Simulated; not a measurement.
# TiCs2I6, PBE: a self-consistent calculation at fixed positions

Program: an electronic-structure code (development build), plane waves with its own PAW datasets. The cell is a known structure type with other elements put in, at an estimated volume. It was generated, and needn't be a real material.

## Input

Lengths are in Å, energies in eV and positions fractional. Keys for the starting density, mixing and convergence are left out.

```yaml
crystal:
  lattice:
    - [8.14697, 0.0, 0.0]
    - [-4.073485, 7.055489, 0.0]
    - [0.0, 0.0, 6.561635]
  atoms:
    - { symbol: Ti, position: [0.0, 0.0, 0.0] }
    - { symbol: Cs, position: [0.6667, 0.3333, 0.3072] }
    - { symbol: Cs, position: [0.3333, 0.6667, 0.6928] }
    - { symbol: I, position: [0.144, 0.856, 0.2083] }
    - { symbol: I, position: [0.144, 0.288, 0.2083] }
    - { symbol: I, position: [0.712, 0.856, 0.2083] }
    - { symbol: I, position: [0.856, 0.144, 0.7917] }
    - { symbol: I, position: [0.288, 0.144, 0.7917] }
    - { symbol: I, position: [0.856, 0.712, 0.7917] }
kpoints:
  mp_grid: { grid: [3, 3, 3], shift: [0.0, 0.0, 0.0] }
magnetization:
  spin_polarized: false
scf:
  occupations: { method: fermi_dirac }
  lower_state_search: "off"
hamiltonian:
  pseudopotentials: { kind: paw }
  xc: pbe
basis:
  ecutwfc: 420
```

## Result

- Free energy: -58924.9195 eV per cell, -6547.2133 eV per atom (its zero depends on the PAW datasets)
- Energy extrapolated to zero smearing: -58924.9138 eV per cell
- Valence electrons: 132
- k-points at the start of the run: 10
- Spin: not polarised

Electrons near each atom are the smooth valence density's integral over a sphere (radii in Å: Ti 1.40, Cs 1.40, I 1.40). The spheres may overlap, only waves up to 11 Å⁻¹ are summed, and the values aren't ionic charges.

| Atom | Electrons |
|---|---|
| Ti 1 | 11.79 |
| Cs 2 | 6.67 |
| Cs 3 | 6.67 |
| I 4 | 15.25 |
| I 5 | 15.26 |
| I 6 | 15.26 |
| I 7 | 15.25 |
| I 8 | 15.26 |
| I 9 | 15.26 |

Long-wave Fourier components of the smooth valence density, as the integral over the cell of the density times exp(-iG·r), in electrons:

| h k l | d, Å | Re | Im |
|---|---|---|---|
| 0 1 0 | 7.056 | 34.2 | 0.00 |
| 1 0 0 | 7.056 | 34.2 | 0.00 |
| 1 -1 0 | 7.056 | 34.2 | 0.00 |
| 0 0 1 | 6.562 | 29.1 | 0.00 |
| 0 1 1 | 4.805 | 25.3 | 0.00 |
| 0 1 -1 | 4.805 | 11.6 | 0.00 |
| 1 0 1 | 4.805 | 11.6 | 0.00 |
| 1 0 -1 | 4.805 | 25.3 | 0.00 |
| 1 -1 1 | 4.805 | 25.3 | 0.00 |
| 1 -1 -1 | 4.805 | 11.6 | 0.00 |
| 1 1 0 | 4.074 | -2.43 | 0.00 |
| 1 -2 0 | 4.074 | -2.43 | 0.00 |
| 2 -1 0 | 4.074 | -2.43 | 0.00 |
| 0 2 0 | 3.528 | -27.1 | 0.00 |

This state isn't known to be the ground state.
